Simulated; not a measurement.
# ReO6Sr2Be, r2SCAN: a self-consistent calculation at fixed positions

Program: an electronic-structure code (development build), plane waves with its own PAW datasets. The cell is a known structure type with other elements put in, then strained and with its atoms displaced. It was generated, and needn't be a real material.

## Input

Lengths are in Å, energies in eV and positions fractional. Keys for the starting density, mixing and convergence are left out.

```yaml
crystal:
  lattice:
    - [0.00262, 5.607104, 0.007985]
    - [5.616044, 0.00262, -0.005647]
    - [2.813384, 2.799133, -4.030611]
  atoms:
    - { symbol: Re, position: [0.511097, 0.491032, 0.982557] }
    - { symbol: O, position: [0.248349, 0.254224, 0.475341] }
    - { symbol: O, position: [0.74071, 0.755053, 0.511019] }
    - { symbol: O, position: [0.232941, 0.290544, 0.989952] }
    - { symbol: O, position: [0.27578, 0.756772, 0.030018] }
    - { symbol: O, position: [0.752204, 0.686971, 0.023332] }
    - { symbol: O, position: [0.711042, 0.23275, 0.995342] }
    - { symbol: Sr, position: [0.757577, 0.258693, 0.499021] }
    - { symbol: Sr, position: [0.256617, 0.733318, 0.529448] }
    - { symbol: Be, position: [0.983228, 0.973471, 0.030514] }
kpoints:
  mp_grid: { grid: [4, 4, 5], shift: [0.0, 0.5, 0.5] }
magnetization:
  spin_polarized: false
scf:
  occupations: { method: fermi_dirac }
  lower_state_search: "off"
hamiltonian:
  pseudopotentials: { kind: paw }
  xc: r2scan
basis:
  ecutwfc: 500
```

## Result

- Free energy: -21504.0099 eV per cell, -2150.4010 eV per atom (its zero depends on the PAW datasets)
- Energy extrapolated to zero smearing: -21503.9220 eV per cell
- Valence electrons: 73
- k-points at the start of the run: 40
- Spin: not polarised

Electrons near each atom are the smooth valence density's integral over a sphere (radii in Å: Re 1.40, O 0.95, Sr 1.40, Be 1.31). The spheres may overlap, only waves up to 11 Å⁻¹ are summed, and the values aren't ionic charges.

| Atom | Electrons |
|---|---|
| Re 1 | 14.70 |
| O 2 | 5.69 |
| O 3 | 5.76 |
| O 4 | 5.76 |
| O 5 | 5.69 |
| O 6 | 5.75 |
| O 7 | 5.79 |
| Sr 8 | 8.01 |
| Sr 9 | 8.02 |
| Be 10 | 1.53 |

Long-wave Fourier components of the smooth valence density, as its integral over the cell times exp(-iG·r), in electrons:

| h k l | d, Å | Re | Im |
|---|---|---|---|
| 0 1 1 | 4.613 | -11.8 | -1.86 |
| 1 0 0 | 4.610 | -11.8 | 0.65 |
| 0 1 0 | 4.604 | -13.8 | -0.67 |
| 1 0 1 | 4.597 | -11.3 | -0.64 |
| 0 0 1 | 4.032 | 8.92 | 0.36 |
| 1 1 1 | 3.970 | 8.32 | 2.03 |
| 1 -1 0 | 3.966 | 8.24 | -0.15 |
| 1 -1 -1 | 2.832 | 7.21 | -2.38 |
| 1 1 0 | 2.830 | 7.59 | -0.60 |
| 1 1 2 | 2.828 | 6.37 | -1.94 |
| 1 -1 1 | 2.822 | 6.63 | -2.40 |
| 0 2 1 | 2.808 | 8.89 | 0.64 |
| 2 0 1 | 2.804 | 8.65 | -1.23 |
| 1 0 -1 | 2.426 | -6.71 | 1.05 |

This state isn't known to be the ground state.
